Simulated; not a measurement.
# Co2Si2La, a composed functional: a self-consistent calculation at fixed positions

Program: an electronic-structure code (development build), plane waves with its own PAW datasets. The cell is a known structure type with other elements put in, at an estimated volume. It was generated, and needn't be a real material.

## Input

Lengths are in Å, energies in eV and positions fractional. Keys for the starting density, mixing and convergence are left out.

```yaml
crystal:
  lattice:
    - [0.0, 4.05250416, 0.0]
    - [4.05250416, 0.0, 0.0]
    - [2.02625208, 2.02625208, -5.22619364]
  atoms:
    - { symbol: Co, position: [0.75, 0.25, 0.5], spin: 3.0 }
    - { symbol: Co, position: [0.25, 0.75, 0.5], spin: 3.0 }
    - { symbol: Si, position: [0.381, 0.381, 0.238], spin: 0.0 }
    - { symbol: Si, position: [0.619, 0.619, 0.762], spin: 0.0 }
    - { symbol: La, position: [0.0, 0.0, 0.0], spin: 0.0 }
kpoints:
  mp_grid: { grid: [5, 5, 4], shift: [0, 0, 0] }
magnetization:
  spin_polarized: true
scf:
  occupations: { method: fermi_dirac }
hamiltonian:
  pseudopotentials: { kind: paw }
  xc: { exchange: pbe, correlation: pbe, exx: { coeff: 0.068 } }
basis:
  ecutwfc: 420
```

## Result

- Free energy: -17776.8816 eV per cell, -3555.3763 eV per atom (its zero depends on the PAW datasets)
- Energy extrapolated to zero smearing: -17776.8436 eV per cell
- Valence electrons: 53
- k-points at the start of the run: 33
- Spin: collinear
- Total spin moment of the cell: about 0.0 μB

Electrons near each atom are the smooth valence density's integral over a sphere (radii in Å: Co 1.39, Si 1.40, La 1.40). The spheres may overlap, only waves up to 11 Å⁻¹ are summed, and the values aren't ionic charges. The spin moments are the program's own, from other spheres that don't overlap.

| Atom | Electrons | Spin moment, μB |
|---|---|---|
| Co 1 | 16.64 | -1.01 |
| Co 2 | 16.64 | 1.01 |
| Si 3 | 3.55 | 0.00 |
| Si 4 | 3.55 | 0.00 |
| La 5 | 8.23 | 0.00 |

Long-wave Fourier components of the smooth valence density, as its integral over the cell times exp(-iG·r), in electrons:

| h k l | d, Å | Re | Im |
|---|---|---|---|
| 0 0 1 | 5.226 | -22.6 | 0.00 |
| 0 1 0 | 3.779 | 2.96 | 0.00 |
| 0 1 1 | 3.779 | 2.96 | 0.00 |
| 1 0 0 | 3.779 | 2.96 | 0.00 |
| 1 0 1 | 3.779 | 2.96 | 0.00 |
| 1 1 1 | 2.866 | -19.1 | 0.00 |
| 1 -1 0 | 2.866 | -19.1 | 0.00 |
| 0 1 2 | 2.642 | 3.96 | 0.00 |
| 0 1 -1 | 2.642 | 3.97 | 0.00 |
| 1 0 2 | 2.642 | 3.96 | 0.00 |
| 1 0 -1 | 2.642 | 3.97 | 0.00 |
| 0 0 2 | 2.613 | 24.8 | 0.00 |
| 1 1 0 | 2.513 | 25.5 | 0.00 |
| 1 1 2 | 2.513 | 25.5 | 0.00 |

This state isn't known to be the ground state.
